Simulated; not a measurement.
# ON2C2S2, a composed functional: a self-consistent calculation at fixed positions

Program: an electronic-structure code (development build), plane waves with its own PAW datasets. The cell is a known structure type with other elements put in, at an estimated volume. It was generated, and needn't be a real material.

## Input

Lengths are in Å, energies in eV and positions fractional. Keys for the starting density, mixing and convergence are left out.

```yaml
crystal:
  lattice:
    - [0.0, 3.600723, 0.0]
    - [5.227142, -1.800362, 0.0]
    - [1.844728, 0.0, -5.847523]
  atoms:
    - { symbol: O, position: [0.0, 0.0, 0.0] }
    - { symbol: "N", position: [0.8675, 0.735, 0.8301] }
    - { symbol: "N", position: [0.1325, 0.265, 0.1699] }
    - { symbol: C, position: [0.7633, 0.5266, 0.7914] }
    - { symbol: C, position: [0.2367, 0.4734, 0.2086] }
    - { symbol: S, position: [0.6222, 0.2444, 0.7457] }
    - { symbol: S, position: [0.3778, 0.7556, 0.2543] }
kpoints:
  mp_grid: { grid: [5, 4, 3], shift: [0.0, 0.5, 0.0] }
magnetization:
  spin_polarized: false
scf:
  occupations: { method: fermi_dirac }
  lower_state_search: "off"
hamiltonian:
  pseudopotentials: { kind: paw }
  xc: { exchange: pbe, correlation: pbe }
basis:
  ecutwfc: 420
```

## Result

- Free energy: -3631.2005 eV per cell, -518.7429 eV per atom (its zero depends on the PAW datasets)
- Energy extrapolated to zero smearing: -3631.1070 eV per cell
- Valence electrons: 36
- k-points at the start of the run: 30
- Spin: not polarised

Electrons near each atom are the smooth valence density's integral over a sphere (radii in Å: O 0.95, N 1.02, C 1.06, S 1.32). The spheres may overlap, only waves up to 11 Å⁻¹ are summed, and the values aren't ionic charges.

| Atom | Electrons |
|---|---|
| O 1 | 5.20 |
| N 2 | 5.20 |
| N 3 | 5.20 |
| C 4 | 4.91 |
| C 5 | 4.91 |
| S 6 | 5.58 |
| S 7 | 5.58 |

Long-wave Fourier components of the smooth valence density, as its integral over the cell times exp(-iG·r), in electrons:

| h k l | d, Å | Re | Im |
|---|---|---|---|
| 0 0 1 | 5.848 | 11.2 | 0.00 |
| 0 1 0 | 4.985 | -1.48 | 0.00 |
| 0 1 1 | 4.525 | 3.10 | 0.00 |
| 1 0 0 | 3.387 | 5.57 | 0.00 |
| 1 -1 0 | 3.387 | 5.57 | 0.00 |
| 0 1 -1 | 3.331 | 4.07 | 0.00 |
| 1 0 1 | 3.070 | -5.78 | 0.00 |
| 1 -1 -1 | 3.070 | -5.79 | 0.00 |
| 0 1 2 | 2.937 | 2.08 | 0.00 |
| 0 0 2 | 2.924 | -7.91 | 0.00 |
| 1 0 -1 | 2.809 | 17.4 | 0.00 |
| 1 -1 1 | 2.809 | 17.4 | 0.00 |
| 0 2 1 | 2.591 | 4.49 | 0.00 |
| 0 2 0 | 2.493 | -1.98 | 0.00 |

This state isn't known to be the ground state.
